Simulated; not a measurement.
# ScO3H3, a composed functional: a self-consistent calculation at fixed positions

Program: an electronic-structure code (development build), plane waves with its own PAW datasets. The system is an isolated atom, molecule or cluster in a periodic box.

## Input

Lengths are in Å, energies in eV and positions fractional. Keys for the starting density, mixing and convergence are left out.

```yaml
crystal:
  lattice:
    - [11.94812, 0.0, 0.0]
    - [0.0, 11.047796, 0.0]
    - [0.0, 0.0, 12.202316]
  atoms:
    - { symbol: Sc, position: [0.452667867, 0.391728904, 0.564776847] }
    - { symbol: O, position: [0.355831354, 0.538527685, 0.651581239] }
    - { symbol: H, position: [0.363142216, 0.615170703, 0.614668016] }
    - { symbol: O, position: [0.629937544, 0.445550155, 0.566970032] }
    - { symbol: H, position: [0.644168646, 0.530461615, 0.535645639] }
    - { symbol: O, position: [0.390750875, 0.384829297, 0.390176113] }
    - { symbol: H, position: [0.402963547, 0.463133579, 0.348418761] }
kpoints:
  mp_grid: { grid: [1, 1, 1], shift: [0, 0, 0] }
magnetization:
  spin_polarized: false
scf:
  occupations: { method: fermi_dirac }
hamiltonian:
  pseudopotentials: { kind: paw }
  xc:
    exchange: pbe
    correlation: pbe
    exx: { coeff: 0.42, omega: 0.29 }
basis:
  ecutwfc: 420
```

## Result

- Free energy: -3884.7540 eV per cell, -554.9649 eV per atom (its zero depends on the PAW datasets)
- Valence electrons: 32
- k-points at the start of the run: 1
- Spin: not polarised

Electrons near each atom are the smooth valence density's integral over a sphere (radii in Å: Sc 1.40, O 0.95, H 0.66). The spheres may overlap, only waves up to 11 Å⁻¹ are summed, and the values aren't ionic charges.

| Atom | Electrons |
|---|---|
| Sc 1 | 9.11 |
| O 2 | 5.79 |
| H 3 | 1.07 |
| O 4 | 5.74 |
| H 5 | 0.91 |
| O 6 | 5.74 |
| H 7 | 0.94 |

Long-wave Fourier components of the smooth valence density, as its integral over the cell times exp(-iG·r), in electrons:

| h k l | d, Å | Re | Im |
|---|---|---|---|
| 0 0 1 | 12.202 | -25.1 | 7.52 |
| 1 0 0 | 11.948 | -24.0 | -7.63 |
| 0 1 0 | 11.048 | -26.6 | -10.3 |
| 1 0 1 | 8.537 | 19.6 | -0.82 |
| 1 0 -1 | 8.537 | 18.6 | 9.47 |
| 0 1 1 | 8.190 | 19.3 | 1.88 |
| 0 1 -1 | 8.190 | 22.2 | 16.3 |
| 1 1 0 | 8.112 | 18.3 | 14.7 |
| 1 -1 0 | 8.112 | 21.0 | -2.99 |
| 1 1 1 | 6.755 | -14.6 | -3.02 |
| 1 1 -1 | 6.755 | -14.0 | -18.5 |
| 1 -1 1 | 6.755 | -18.3 | 6.69 |
| 1 -1 -1 | 6.755 | -15.4 | 2.80 |
| 0 0 2 | 6.101 | 9.59 | -10.7 |

This state isn't known to be the ground state.
